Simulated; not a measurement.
# Re2W4, a composed functional: a self-consistent calculation at fixed positions

Program: an electronic-structure code (development build), plane waves with its own PAW datasets. The cell is a known structure type with other elements put in, at an estimated volume. It was generated, and needn't be a real material.

## Input

Lengths are in Å, energies in eV and positions fractional. Keys for the starting density, mixing and convergence are left out.

```yaml
crystal:
  lattice:
    - [-2.98048048, 2.98048048, 2.53940295]
    - [2.98048048, -2.98048048, 2.53940295]
    - [2.98048048, 2.98048048, -2.53940295]
  atoms:
    - { symbol: Re, position: [0.25, 0.25, 0.0] }
    - { symbol: Re, position: [0.75, 0.75, 0.0] }
    - { symbol: W, position: [0.6692, 0.1692, 0.8384] }
    - { symbol: W, position: [0.1692, 0.3308, 0.5] }
    - { symbol: W, position: [0.3308, 0.8308, 0.1616] }
    - { symbol: W, position: [0.8308, 0.6692, 0.5] }
kpoints:
  mp_grid: { grid: [5, 5, 4], shift: [0.5, 0.5, 0.0] }
magnetization:
  spin_polarized: false
scf:
  occupations: { method: fermi_dirac }
  lower_state_search: "off"
hamiltonian:
  pseudopotentials: { kind: paw }
  xc: { exchange: rpw86, correlation: lda }
basis:
  ecutwfc: 420
```

## Result

- Free energy: -64229.1355 eV per cell, -10704.8559 eV per atom (its zero depends on the PAW datasets)
- Energy extrapolated to zero smearing: -64229.0556 eV per cell
- Valence electrons: 86
- k-points at the start of the run: 33
- Spin: not polarised

Electrons near each atom are the smooth valence density's integral over a sphere (radii in Å: Re 1.40, W 1.40). The spheres may overlap, only waves up to 11 Å⁻¹ are summed, and the values aren't ionic charges.

| Atom | Electrons |
|---|---|
| Re 1 | 14.76 |
| Re 2 | 14.76 |
| W 3 | 12.84 |
| W 4 | 12.84 |
| W 5 | 12.84 |
| W 6 | 12.84 |

Long-wave Fourier components of the smooth valence density, as its integral over the cell times exp(-iG·r), in electrons:

| h k l | d, Å | Re | Im |
|---|---|---|---|
| 0 0 1 | 4.215 | 12.5 | 0.00 |
| 1 -1 0 | 4.215 | 12.5 | 0.00 |
| 1 -1 1 | 2.981 | 0.97 | 0.00 |
| 1 -1 -1 | 2.981 | 0.97 | 0.00 |
| 1 1 -1 | 2.539 | 10.1 | 0.00 |
| 0 1 1 | 2.360 | 15.7 | 0.00 |
| 0 1 -2 | 2.360 | -15.7 | 0.00 |
| 1 0 1 | 2.360 | -15.7 | 0.00 |
| 1 0 -2 | 2.360 | 15.7 | 0.00 |
| 1 -2 0 | 2.360 | -15.7 | 0.00 |
| 1 -2 1 | 2.360 | 15.7 | 0.00 |
| 2 -1 0 | 2.360 | 15.7 | 0.00 |
| 2 -1 -1 | 2.360 | -15.7 | 0.00 |
| 0 2 -1 | 2.175 | -15.0 | 0.00 |

This state isn't known to be the ground state.
